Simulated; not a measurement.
# SnBaAg2Se4, r2SCAN: a self-consistent calculation at fixed positions

Program: an electronic-structure code (development build), plane waves with its own PAW datasets. The cell is a known structure type with other elements put in, at an estimated volume. It was generated, and needn't be a real material.

## Input

Lengths are in Å, energies in eV and positions fractional. Keys for the starting density, mixing and convergence are left out.

```yaml
crystal:
  lattice:
    - [-3.595316, 3.699743, 4.204044]
    - [3.595316, -3.699743, 4.204044]
    - [3.595316, 3.699743, -4.204044]
  atoms:
    - { symbol: Sn, position: [0.5, 0.5, 0.0] }
    - { symbol: Ba, position: [0.0, 0.0, 0.0] }
    - { symbol: Ag, position: [0.7092, 0.2092, 0.5] }
    - { symbol: Ag, position: [0.2908, 0.7908, 0.5] }
    - { symbol: Se, position: [0.85125, 0.85325, 0.384] }
    - { symbol: Se, position: [0.46925, 0.46725, 0.616] }
    - { symbol: Se, position: [0.14875, 0.53275, 0.002] }
    - { symbol: Se, position: [0.53075, 0.14675, 0.998] }
kpoints:
  mp_grid: { grid: [3, 4, 4], shift: [0.0, 0.5, 0.0] }
magnetization:
  spin_polarized: false
scf:
  occupations: { method: fermi_dirac, width: 0.0182 }
  lower_state_search: "off"
hamiltonian:
  pseudopotentials: { kind: paw }
  xc: r2scan
basis:
  ecutwfc: 500
```

## Result

- Free energy: -49129.9367 eV per cell, -6141.2421 eV per atom (its zero depends on the PAW datasets)
- Energy extrapolated to zero smearing: -49129.9367 eV per cell
- Valence electrons: 126
- k-points at the start of the run: 24
- Spin: not polarised

Electrons near each atom are the smooth valence density's integral over a sphere (radii in Å: Sn 1.40, Ba 1.40, Ag 1.40, Se 1.40). The spheres may overlap, only waves up to 11 Å⁻¹ are summed, and the values aren't ionic charges.

| Atom | Electrons |
|---|---|
| Sn 1 | 12.59 |
| Ba 2 | 7.27 |
| Ag 3 | 17.96 |
| Ag 4 | 17.96 |
| Se 5 | 15.17 |
| Se 6 | 15.17 |
| Se 7 | 15.17 |
| Se 8 | 15.17 |

Long-wave Fourier components of the smooth valence density, as its integral over the cell times exp(-iG·r), in electrons:

| h k l | d, Å | Re | Im |
|---|---|---|---|
| 0 1 -1 | 5.555 | -24.1 | 0.00 |
| 1 0 0 | 5.555 | -24.1 | 0.00 |
| 1 0 -1 | 5.465 | -6.81 | 0.00 |
| 0 1 0 | 5.465 | -6.81 | 0.00 |
| 0 0 1 | 5.157 | -7.98 | 0.00 |
| 1 -1 0 | 5.157 | -7.98 | 0.00 |
| 1 1 -1 | 4.204 | -33.2 | 0.00 |
| 1 -1 1 | 3.700 | 6.53 | 0.00 |
| 1 -1 -1 | 3.595 | 5.45 | 0.00 |
| 0 2 -1 | 3.258 | 33.3 | -36.3 |
| 1 1 0 | 3.258 | 33.3 | 36.3 |
| 1 1 -2 | 3.258 | 33.3 | 36.3 |
| 2 0 -1 | 3.258 | 33.3 | -36.3 |
| 0 1 -2 | 3.064 | 7.95 | -23.8 |

This state isn't known to be the ground state.
